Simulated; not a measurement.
# Se2Ni3, LDA with spin-orbit coupling: a self-consistent calculation at fixed positions

Program: an electronic-structure code (development build), plane waves with its own PAW datasets. The cell is strained, with displaced atoms. It was generated, and needn't be a real material.

## Input

Lengths are in Å, energies in eV and positions fractional. Keys for the starting density, mixing and convergence are left out.

```yaml
crystal:
  lattice:
    - [3.120408, 1.826266, 2.472951]
    - [-3.101722, 1.736714, 2.514136]
    - [-0.068211, -3.555481, 2.488142]
  atoms:
    - { symbol: Se, position: [0.704797, 0.662669, 0.785559] }
    - { symbol: Se, position: [0.287299, 0.249902, 0.277183] }
    - { symbol: Ni, position: [0.753841, 0.228706, 0.025435], spin: 2, spin_axis: [-0.01572, -0.81921, 0.57328] }
    - { symbol: Ni, position: [0.97752, 0.720538, 0.215664], spin: 2, spin_axis: [-0.01572, -0.81921, 0.57328] }
    - { symbol: Ni, position: [0.328245, 0.968495, 0.67899], spin: 2, spin_axis: [-0.01572, -0.81921, 0.57328] }
kpoints:
  mp_grid: { grid: [4, 4, 4], shift: [0.5, 0.5, 0.5] }
magnetization:
  noncollinear: true
  spin_orbit: true
scf:
  occupations: { method: fermi_dirac }
hamiltonian:
  pseudopotentials: { kind: paw_fr }
  xc: lda
basis:
  ecutwfc: 420
```

## Result

- Free energy: -28087.4852 eV per cell, -5617.4970 eV per atom (its zero depends on the PAW datasets)
- Energy extrapolated to zero smearing: -28087.4259 eV per cell
- Valence electrons: 86
- k-points at the start of the run: 64
- Spin: spinor wavefunctions, with every site's spin moment under 0.01 μB

Electrons near each atom are the smooth valence density's integral over a sphere (radii in Å: Se 1.40, Ni 1.38). The spheres may overlap, only waves up to 11 Å⁻¹ are summed, and the values aren't ionic charges.

| Atom | Electrons |
|---|---|
| Se 1 | 15.40 |
| Se 2 | 15.25 |
| Ni 3 | 17.91 |
| Ni 4 | 17.72 |
| Ni 5 | 17.91 |

Long-wave Fourier components of the smooth valence density, as its integral over the cell times exp(-iG·r), in electrons:

| h k l | d, Å | Re | Im |
|---|---|---|---|
| 1 0 0 | 4.378 | 1.73 | 3.89 |
| 0 1 0 | 4.353 | 7.67 | 1.03 |
| 0 0 1 | 4.338 | 12.6 | -3.76 |
| 1 0 -1 | 3.127 | 11.8 | 43.5 |
| 1 -1 0 | 3.110 | -1.66 | -27.8 |
| 0 1 1 | 3.096 | -17.3 | 0.99 |
| 1 1 0 | 3.064 | -12.8 | -4.22 |
| 0 1 -1 | 3.050 | 5.43 | -16.4 |
| 1 0 1 | 3.038 | 0.06 | 3.66 |
| 1 -1 -1 | 2.566 | -5.41 | 8.05 |
| 1 1 -1 | 2.514 | -18.3 | 5.49 |
| 1 1 1 | 2.492 | 44.1 | 8.56 |
| 1 -1 1 | 2.491 | -11.1 | -1.65 |
| 2 0 0 | 2.189 | -21.4 | 12.4 |

This state isn't known to be the ground state.
